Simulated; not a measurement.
# HgO2K2, PBEsol: a self-consistent calculation at fixed positions

Program: an electronic-structure code (development build), plane waves with its own PAW datasets. The cell matches entry 1540108 of the Crystallography Open Database, at 1.039 times its volume per atom.

## Input

Lengths are in Å, energies in eV and positions fractional. Keys for the starting density, mixing and convergence are left out.

```yaml
crystal:
  lattice:
    - [-1.98531848, 1.98531848, 7.0772552]
    - [1.98531848, -1.98531848, 7.0772552]
    - [1.98531848, 1.98531848, -7.0772552]
  atoms:
    - { symbol: Hg, position: [0.0, 0.0, 0.0] }
    - { symbol: O, position: [0.1399, 0.1399, 0.0] }
    - { symbol: O, position: [0.8601, 0.8601, 0.0] }
    - { symbol: K, position: [0.3302, 0.3302, 0.0] }
    - { symbol: K, position: [0.6698, 0.6698, 0.0] }
kpoints:
  mp_grid: { grid: [5, 5, 6], shift: [0.0, 0.0, 0.0] }
magnetization:
  spin_polarized: false
scf:
  occupations: { method: fermi_dirac, width: 0.1469 }
  lower_state_search: "off"
hamiltonian:
  pseudopotentials: { kind: paw }
  xc: pbesol
basis:
  ecutwfc: 420
```

## Result

- Free energy: -17822.1686 eV per cell, -3564.4337 eV per atom (its zero depends on the PAW datasets)
- Energy extrapolated to zero smearing: -17822.1683 eV per cell
- Valence electrons: 50
- k-points at the start of the run: 48
- Spin: not polarised

Electrons near each atom are the smooth valence density's integral over a sphere (radii in Å: Hg 1.40, O 0.95, K 1.40). The spheres may overlap, only waves up to 11 Å⁻¹ are summed, and the values aren't ionic charges.

| Atom | Electrons |
|---|---|
| Hg 1 | 18.85 |
| O 2 | 5.56 |
| O 3 | 5.56 |
| K 4 | 7.86 |
| K 5 | 7.86 |

Long-wave Fourier components of the smooth valence density, as its integral over the cell times exp(-iG·r), in electrons:

| h k l | d, Å | Re | Im |
|---|---|---|---|
| 1 1 -1 | 7.077 | 7.52 | 0.00 |
| 0 1 0 | 3.823 | 15.4 | 0.00 |
| 0 1 -1 | 3.823 | 15.4 | 0.00 |
| 1 0 0 | 3.823 | 15.4 | 0.00 |
| 1 0 -1 | 3.823 | 15.4 | 0.00 |
| 2 2 -2 | 3.539 | -0.45 | 0.00 |
| 1 2 -1 | 3.038 | 14.8 | 0.00 |
| 1 2 -2 | 3.038 | 14.8 | 0.00 |
| 2 1 -1 | 3.038 | 14.8 | 0.00 |
| 2 1 -2 | 3.038 | 14.8 | 0.00 |
| 0 0 1 | 2.808 | 29.7 | 0.00 |
| 1 -1 0 | 2.808 | 29.7 | 0.00 |
| 0 2 -1 | 2.610 | 4.68 | 0.00 |
| 1 1 0 | 2.610 | 4.68 | 0.00 |

This state isn't known to be the ground state.
